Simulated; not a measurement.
# RbF6BiHf2, r2SCAN: a self-consistent calculation at fixed positions

Program: an electronic-structure code (development build), plane waves with its own PAW datasets. The cell is a known structure type with other elements put in, then strained and with its atoms displaced. It was generated, and needn't be a real material.

## Input

Lengths are in Å, energies in eV and positions fractional. Keys for the starting density, mixing and convergence are left out.

```yaml
crystal:
  lattice:
    - [-0.01619, 4.543079, 4.505637]
    - [4.486729, 0.001829, 4.487618]
    - [4.460337, 4.498668, 0.028221]
  atoms:
    - { symbol: Rb, position: [0.502739, 0.507729, 0.505721] }
    - { symbol: F, position: [0.783937, 0.242693, 0.214924] }
    - { symbol: F, position: [0.23305, 0.736287, 0.252903] }
    - { symbol: F, position: [0.231536, 0.774148, 0.776289] }
    - { symbol: F, position: [0.767794, 0.230151, 0.762653] }
    - { symbol: F, position: [0.217761, 0.235826, 0.764437] }
    - { symbol: F, position: [0.774028, 0.779813, 0.252905] }
    - { symbol: Bi, position: [0.990339, 0.006441, 0.982468] }
    - { symbol: Hf, position: [0.247323, 0.252517, 0.248656] }
    - { symbol: Hf, position: [0.743698, 0.74402, 0.761012] }
kpoints:
  mp_grid: { grid: [4, 4, 4], shift: [0.0, 0.5, 0.5] }
magnetization:
  spin_polarized: false
scf:
  occupations: { method: fermi_dirac }
  lower_state_search: "off"
hamiltonian:
  pseudopotentials: { kind: paw }
  xc: r2scan
basis:
  ecutwfc: 500
```

## Result

- Free energy: -52004.5848 eV per cell, -5200.4585 eV per atom (its zero depends on the PAW datasets)
- Energy extrapolated to zero smearing: -52004.4566 eV per cell
- Valence electrons: 118
- k-points at the start of the run: 32
- Spin: not polarised

Electrons near each atom are the smooth valence density's integral over a sphere (radii in Å: Rb 1.40, F 0.96, Bi 1.40, Hf 1.40). The spheres may overlap, only waves up to 11 Å⁻¹ are summed, and the values aren't ionic charges.

| Atom | Electrons |
|---|---|
| Rb 1 | 7.69 |
| F 2 | 6.75 |
| F 3 | 6.71 |
| F 4 | 6.81 |
| F 5 | 6.80 |
| F 6 | 6.77 |
| F 7 | 6.79 |
| Bi 8 | 13.35 |
| Hf 9 | 23.47 |
| Hf 10 | 23.47 |

Long-wave Fourier components of the smooth valence density, as its integral over the cell times exp(-iG·r), in electrons:

| h k l | d, Å | Re | Im |
|---|---|---|---|
| 1 0 0 | 5.220 | 10.1 | 0.73 |
| 1 1 1 | 5.195 | 11.4 | 1.82 |
| 0 1 0 | 5.192 | 6.99 | -0.26 |
| 0 0 1 | 5.152 | 9.86 | 1.43 |
| 1 0 1 | 4.520 | -12.5 | 1.59 |
| 1 1 0 | 4.482 | -11.8 | -1.52 |
| 0 1 1 | 4.481 | -12.0 | 0.75 |
| 2 1 1 | 3.199 | 38.6 | 0.89 |
| 1 -1 0 | 3.197 | 37.9 | 3.61 |
| 1 2 1 | 3.173 | 38.3 | 5.25 |
| 1 1 2 | 3.167 | 37.1 | -0.47 |
| 0 1 -1 | 3.166 | 37.2 | -2.51 |
| 1 0 -1 | 3.166 | 38.0 | 2.22 |
| 2 0 1 | 2.736 | 4.92 | 1.90 |

This state isn't known to be the ground state.
